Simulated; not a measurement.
# NiMn, a composed functional +U: a self-consistent calculation at fixed positions

Program: an electronic-structure code (development build), plane waves with its own PAW datasets. The cell is a known structure type with other elements put in, at an estimated volume. It was generated, and needn't be a real material.

## Input

Lengths are in Å, energies in eV and positions fractional. Keys for the starting density, mixing and convergence are left out.

```yaml
crystal:
  lattice:
    - [2.789748, 0.0, 0.0]
    - [0.0, 2.789748, 0.0]
    - [0.0, 0.0, 3.096775]
  atoms:
    - { symbol: Ni, position: [0.0, 0.0, 0.0] }
    - { symbol: Mn, position: [0.5, 0.5, 0.5] }
kpoints:
  mp_grid: { grid: [6, 6, 6], shift: [0.5, 0.5, 0.0] }
magnetization:
  spin_polarized: false
scf:
  occupations: { method: fermi_dirac }
  lower_state_search: "off"
hamiltonian:
  pseudopotentials: { kind: paw }
  xc: { exchange: r2scan, correlation: pbe }
  hubbard:
    projectors: all-electron-ortho-atomic
    sites:
      - { species: Mn, l: d, u: 3.64, j: 0.49 }
      - { species: Ni, l: d, u: 2.44, j: 0.8 }
basis:
  ecutwfc: 500
```

## Result

- Free energy: -9742.2234 eV per cell, -4871.1117 eV per atom (its zero depends on the PAW datasets)
- Energy extrapolated to zero smearing: -9742.1628 eV per cell
- Valence electrons: 33
- k-points at the start of the run: 24
- Spin: not polarised

Electrons near each atom are the smooth valence density's integral over a sphere (radii in Å: Ni 1.38, Mn 1.40). The spheres may overlap, only waves up to 11 Å⁻¹ are summed, and the values aren't ionic charges.

| Atom | Electrons |
|---|---|
| Ni 1 | 17.86 |
| Mn 2 | 14.60 |

Eigenvalues of the Hubbard occupation matrices (for one spin):

- Ni 1 3d: 0.85 0.87 0.87 0.91 0.93
- Mn 2 3d: 0.25 0.53 0.53 0.69 0.92

Long-wave Fourier components of the smooth valence density, as its integral over the cell times exp(-iG·r), in electrons:

| h k l | d, Å | Re | Im |
|---|---|---|---|
| 0 0 1 | 3.097 | 3.28 | 0.00 |
| 0 1 0 | 2.790 | 3.25 | 0.00 |
| 1 0 0 | 2.790 | 3.25 | 0.00 |
| 0 1 1 | 2.073 | 18.5 | 0.00 |
| 0 1 -1 | 2.073 | 18.5 | 0.00 |
| 1 0 1 | 2.073 | 18.5 | 0.00 |
| 1 0 -1 | 2.073 | 18.5 | 0.00 |
| 1 1 0 | 1.973 | 17.7 | 0.00 |
| 1 -1 0 | 1.973 | 17.7 | 0.00 |
| 1 1 1 | 1.664 | 2.84 | 0.00 |
| 1 1 -1 | 1.664 | 2.84 | 0.00 |
| 1 -1 1 | 1.664 | 2.84 | 0.00 |
| 1 -1 -1 | 1.664 | 2.84 | 0.00 |
| 0 0 2 | 1.548 | 13.7 | 0.00 |

A later search on this cell and these settings reached a state 441 meV per atom lower, so the state above isn't the ground state.
